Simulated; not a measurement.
# PtF6Zn, r2SCANh: a self-consistent calculation at fixed positions

Program: an electronic-structure code (development build), plane waves with its own PAW datasets. The cell is strained, with displaced atoms. It was generated, and needn't be a real material.

## Input

Lengths are in Å, energies in eV and positions fractional. Keys for the starting density, mixing and convergence are left out.

```yaml
crystal:
  lattice:
    - [2.387032, 4.375825, -0.094377]
    - [-2.623578, 4.512396, -0.06775]
    - [0.054219, -3.049327, 4.692478]
  atoms:
    - { symbol: Pt, position: [0.039749, 0.99583, 0.021332] }
    - { symbol: F, position: [0.282594, 0.685602, 0.78275] }
    - { symbol: F, position: [0.873464, 0.248943, 0.756311] }
    - { symbol: F, position: [0.671641, 0.84415, 0.717749] }
    - { symbol: F, position: [0.78832, 0.334099, 0.250132] }
    - { symbol: F, position: [0.156747, 0.778607, 0.266792] }
    - { symbol: F, position: [0.361991, 0.13705, 0.251396] }
    - { symbol: Zn, position: [0.466955, 0.519511, 0.493314] }
kpoints:
  mp_grid: { grid: [3, 3, 2], shift: [0, 0, 0] }
magnetization:
  spin_polarized: false
scf:
  occupations: { method: methfessel_paxton, width: 0.0743 }
hamiltonian:
  pseudopotentials: { kind: paw }
  xc: r2scanh
basis:
  ecutwfc: 500
```

## Result

The hybrid ran on the mesh above. Its free energy and density were then corrected to a 5×4×4 mesh, by adding the change that an r2SCAN run showed between the two meshes.

- Free energy: -20714.6087 eV per cell, -2589.3261 eV per atom (its zero depends on the PAW datasets)
- Valence electrons: 72
- k-points at the start of the run: 10
- Spin: not polarised

Electrons near each atom are the smooth valence density's integral over a sphere (radii in Å: Pt 1.40, F 0.96, Zn 1.40). The spheres may overlap, only waves up to 11 Å⁻¹ are summed, and the values aren't ionic charges.

| Atom | Electrons |
|---|---|
| Pt 1 | 18.20 |
| F 2 | 6.89 |
| F 3 | 6.72 |
| F 4 | 6.76 |
| F 5 | 6.82 |
| F 6 | 6.83 |
| F 7 | 6.92 |
| Zn 8 | 11.89 |

Long-wave Fourier components of the smooth valence density, as the integral over the cell of the density times exp(-iG·r), in electrons:

| h k l | d, Å | Re | Im |
|---|---|---|---|
| 0 0 1 | 4.636 | 3.44 | -2.38 |
| 1 1 -1 | 4.274 | 5.24 | -2.30 |
| 0 1 0 | 4.241 | 6.88 | 2.21 |
| 1 0 0 | 4.043 | 4.37 | -5.09 |
| 0 1 -1 | 3.770 | 28.2 | 0.70 |
| 1 0 -1 | 3.680 | 28.7 | -0.80 |
| 1 1 0 | 3.679 | 29.0 | -6.17 |
| 1 1 -2 | 2.788 | 11.3 | -1.02 |
| 0 1 1 | 2.732 | 9.32 | -3.09 |
| 1 0 1 | 2.658 | 10.2 | -3.42 |
| 1 2 -1 | 2.609 | 6.33 | -0.12 |
| 1 -1 0 | 2.502 | 3.01 | 1.06 |
| 2 1 -1 | 2.488 | 2.22 | 3.81 |
| 0 1 -2 | 2.369 | -0.79 | 5.71 |

This state isn't known to be the ground state.
